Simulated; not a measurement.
# O4Rb2Sm2, PBE: a self-consistent calculation at fixed positions

Program: an electronic-structure code (development build), plane waves with its own PAW datasets. The cell is strained, with displaced atoms. It was generated, and needn't be a real material.

## Input

Lengths are in Å, energies in eV and positions fractional. Keys for the starting density, mixing and convergence are left out.

```yaml
crystal:
  lattice:
    - [5.315833, 3.059664, -0.083904]
    - [-1.806078, 3.118785, 0.05023]
    - [1.650371, 1.05484, 6.35137]
  atoms:
    - { symbol: O, position: [0.274837, 0.450661, 0.675227] }
    - { symbol: O, position: [0.782143, 0.047921, 0.650281] }
    - { symbol: O, position: [0.233308, 0.985315, 0.320956] }
    - { symbol: O, position: [0.698615, 0.503128, 0.341489] }
    - { symbol: Rb, position: [0.990824, 0.974676, 0.991567] }
    - { symbol: Rb, position: [0.510132, 0.522172, 0.000515] }
    - { symbol: Sm, position: [0.976535, 0.492009, 0.500098] }
    - { symbol: Sm, position: [0.516054, 0.021884, 0.504018] }
kpoints:
  mp_grid: { grid: [3, 5, 3], shift: [0.0, 0.0, 0.5] }
magnetization:
  spin_polarized: false
scf:
  occupations: { method: fermi_dirac }
  lower_state_search: "off"
hamiltonian:
  pseudopotentials: { kind: paw }
  xc: pbe
basis:
  ecutwfc: 420
```

## Result

- Free energy: -25293.7428 eV per cell, -3161.7178 eV per atom (its zero depends on the PAW datasets)
- Energy extrapolated to zero smearing: -25293.0673 eV per cell
- Valence electrons: 74
- k-points at the start of the run: 23
- Spin: not polarised

Electrons near each atom are the smooth valence density's integral over a sphere (radii in Å: O 0.95, Rb 1.40, Sm 1.40). The spheres may overlap, only waves up to 11 Å⁻¹ are summed, and the values aren't ionic charges.

| Atom | Electrons |
|---|---|
| O 1 | 5.61 |
| O 2 | 5.76 |
| O 3 | 5.59 |
| O 4 | 5.71 |
| Rb 5 | 7.51 |
| Rb 6 | 7.52 |
| Sm 7 | 13.99 |
| Sm 8 | 14.04 |

Long-wave Fourier components of the smooth valence density, as its integral over the cell times exp(-iG·r), in electrons:

| h k l | d, Å | Re | Im |
|---|---|---|---|
| 0 0 1 | 6.376 | -24.3 | 0.45 |
| 1 0 0 | 5.886 | -1.06 | 3.68 |
| 1 0 1 | 5.099 | 0.39 | -2.31 |
| 1 0 -1 | 3.822 | 0.56 | -4.15 |
| 0 1 0 | 3.603 | -0.12 | -2.85 |
| 1 0 2 | 3.206 | 0.61 | 5.03 |
| 0 0 2 | 3.188 | 18.0 | -0.35 |
| 0 1 1 | 3.175 | 2.94 | 4.08 |
| 0 1 -1 | 3.099 | -2.90 | 4.37 |
| 1 -1 0 | 3.088 | -5.86 | -1.56 |
| 1 1 0 | 3.058 | -5.04 | 0.07 |
| 2 0 1 | 3.014 | -6.02 | -0.37 |
| 1 1 1 | 2.961 | 7.70 | -1.18 |
| 2 0 0 | 2.943 | 8.07 | 0.22 |

This state isn't known to be the ground state.
